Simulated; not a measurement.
# Cs2Lu2Cd2Te6, r2SCAN: a self-consistent calculation at fixed positions

Program: an electronic-structure code (development build), plane waves with its own PAW datasets. The cell is a slab in vacuum. It was generated, and needn't be a real material.

## Input

Lengths are in Å, energies in eV and positions fractional. Keys for the starting density, mixing and convergence are left out.

```yaml
crystal:
  lattice:
    - [11.745595, 0.0, 0.0]
    - [-0.000331, -8.763628, 0.0]
    - [0.0, 0.0, 20.6148279]
  atoms:
    - { symbol: Cs, position: [0.241279, 0.593882, 0.51774506] }
    - { symbol: Cs, position: [0.762621, 0.526255, 0.41232457] }
    - { symbol: Lu, position: [0.501146, 0.126664, 0.56614027] }
    - { symbol: Lu, position: [0.981604, 0.10363, 0.57032364] }
    - { symbol: Cd, position: [0.254788, 0.122998, 0.45729989] }
    - { symbol: Cd, position: [0.750383, 0.940823, 0.46265761] }
    - { symbol: Te, position: [0.431887, 0.249373, 0.42800877] }
    - { symbol: Te, position: [0.938187, 0.78839, 0.48138311] }
    - { symbol: Te, position: [0.551581, 0.816504, 0.47757313] }
    - { symbol: Te, position: [0.052341, 0.261765, 0.43828167] }
    - { symbol: Te, position: [0.241673, 0.994813, 0.58767543] }
    - { symbol: Te, position: [0.763976, 0.2363, 0.54801231] }
kpoints:
  mp_grid: { grid: [2, 2, 1], shift: [0.5, 0.0, 0.0] }
magnetization:
  spin_polarized: false
scf:
  occupations: { method: fermi_dirac }
  lower_state_search: "off"
hamiltonian:
  pseudopotentials: { kind: paw }
  xc: r2scan
efield:
  axis: 3
  dipole_correction: true
basis:
  ecutwfc: 500
```

## Result

- Free energy: -99371.1843 eV per cell, -8280.9320 eV per atom (its zero depends on the PAW datasets)
- Energy extrapolated to zero smearing: -99371.1829 eV per cell
- Valence electrons: 204
- k-points at the start of the run: 2
- Spin: not polarised

Electrons near each atom are the smooth valence density's integral over a sphere (radii in Å: Cs 1.40, Lu 1.40, Cd 1.40, Te 1.40). The spheres may overlap, only waves up to 11 Å⁻¹ are summed, and the values aren't ionic charges.

| Atom | Electrons |
|---|---|
| Cs 1 | 6.67 |
| Cs 2 | 6.69 |
| Lu 3 | 22.55 |
| Lu 4 | 22.64 |
| Cd 5 | 18.87 |
| Cd 6 | 18.77 |
| Te 7 | 14.21 |
| Te 8 | 14.16 |
| Te 9 | 14.13 |
| Te 10 | 14.12 |
| Te 11 | 14.12 |
| Te 12 | 14.16 |

Long-wave Fourier components of the smooth valence density, as its integral over the cell times exp(-iG·r), in electrons:

| h k l | d, Å | Re | Im |
|---|---|---|---|
| 0 0 1 | 20.615 | -188 | 2.97 |
| 1 0 0 | 11.746 | 2.84 | 2.19 |
| 0 0 2 | 10.307 | 146 | -3.83 |
| 1 0 1 | 10.205 | 0.54 | -1.36 |
| 1 0 -1 | 10.205 | -5.86 | -5.70 |
| 0 1 0 | 8.764 | 77.3 | -47.7 |
| 0 1 1 | 8.065 | -64.9 | 58.6 |
| 0 1 -1 | 8.065 | -77.8 | 24.4 |
| 1 0 2 | 7.747 | -1.77 | 3.52 |
| 1 0 -2 | 7.747 | 6.14 | 10.4 |
| 1 -1 0 | 7.024 | 18.7 | -6.62 |
| 1 1 0 | 7.024 | -22.2 | -2.82 |
| 0 0 3 | 6.872 | -88.8 | 1.27 |
| 0 1 2 | 6.677 | 43.1 | -52.3 |

This state isn't known to be the ground state.
